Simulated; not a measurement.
# Lu2Si4Ru4, r2SCAN: a self-consistent calculation at fixed positions

Program: an electronic-structure code (development build), plane waves with its own PAW datasets. The cell is a slab in vacuum. It was generated, and needn't be a real material.

## Input

Lengths are in Å, energies in eV and positions fractional. Keys for the starting density, mixing and convergence are left out.

```yaml
crystal:
  lattice:
    - [5.186787, 0.0, 0.0]
    - [-2.221094, -4.82326, 0.0]
    - [0.0, 0.0, 21.72132735]
  atoms:
    - { symbol: Lu, position: [0.613895, 0.591218, 0.46436405] }
    - { symbol: Lu, position: [0.132555, 0.092555, 0.60522848] }
    - { symbol: Si, position: [0.245486, 0.982319, 0.4649071] }
    - { symbol: Si, position: [0.738504, 0.455408, 0.60867953] }
    - { symbol: Si, position: [0.00416, 0.196948, 0.46943541] }
    - { symbol: Si, position: [0.487072, 0.711737, 0.60209512] }
    - { symbol: Ru, position: [0.123699, 0.61737, 0.39132047] }
    - { symbol: Ru, position: [0.60542, 0.072921, 0.53161199] }
    - { symbol: Ru, position: [0.600601, 0.079254, 0.40065337] }
    - { symbol: Ru, position: [0.146249, 0.563608, 0.5352436] }
kpoints:
  mp_grid: { grid: [4, 4, 1], shift: [0.5, 0.0, 0.0] }
magnetization:
  spin_polarized: false
scf:
  occupations: { method: fermi_dirac, width: 0.0872 }
  lower_state_search: "off"
hamiltonian:
  pseudopotentials: { kind: paw }
  xc: r2scan
efield:
  axis: 3
  dipole_correction: true
basis:
  ecutwfc: 500
```

## Result

- Free energy: -55604.3431 eV per cell, -5560.4343 eV per atom (its zero depends on the PAW datasets)
- Energy extrapolated to zero smearing: -55604.2388 eV per cell
- Valence electrons: 130
- k-points at the start of the run: 8
- Spin: not polarised

Electrons near each atom are the smooth valence density's integral over a sphere (radii in Å: Lu 1.40, Si 1.40, Ru 1.40). The spheres may overlap, only waves up to 11 Å⁻¹ are summed, and the values aren't ionic charges.

| Atom | Electrons |
|---|---|
| Lu 1 | 22.92 |
| Lu 2 | 22.78 |
| Si 3 | 4.56 |
| Si 4 | 3.46 |
| Si 5 | 4.30 |
| Si 6 | 3.94 |
| Ru 7 | 15.00 |
| Ru 8 | 15.67 |
| Ru 9 | 15.25 |
| Ru 10 | 15.65 |

Long-wave Fourier components of the smooth valence density, as its integral over the cell times exp(-iG·r), in electrons:

| h k l | d, Å | Re | Im |
|---|---|---|---|
| 0 0 1 | 21.721 | -114 | 0.25 |
| 0 0 2 | 10.861 | 72.2 | 0.06 |
| 0 0 3 | 7.240 | -24.2 | -0.81 |
| 0 0 4 | 5.430 | -11.7 | 1.42 |
| 0 1 0 | 4.823 | 1.48 | 1.39 |
| 1 0 0 | 4.711 | -5.58 | -5.64 |
| 0 1 1 | 4.709 | 11.1 | 8.60 |
| 0 1 -1 | 4.709 | -8.98 | -13.4 |
| 1 0 1 | 4.604 | 17.5 | 12.5 |
| 1 0 -1 | 4.604 | -2.24 | -7.39 |
| 1 -1 0 | 4.418 | -7.57 | 2.85 |
| 0 1 2 | 4.408 | -23.6 | -12.9 |
| 0 1 -2 | 4.408 | 8.57 | 23.1 |
| 0 0 5 | 4.344 | 25.6 | -1.48 |

This state isn't known to be the ground state.
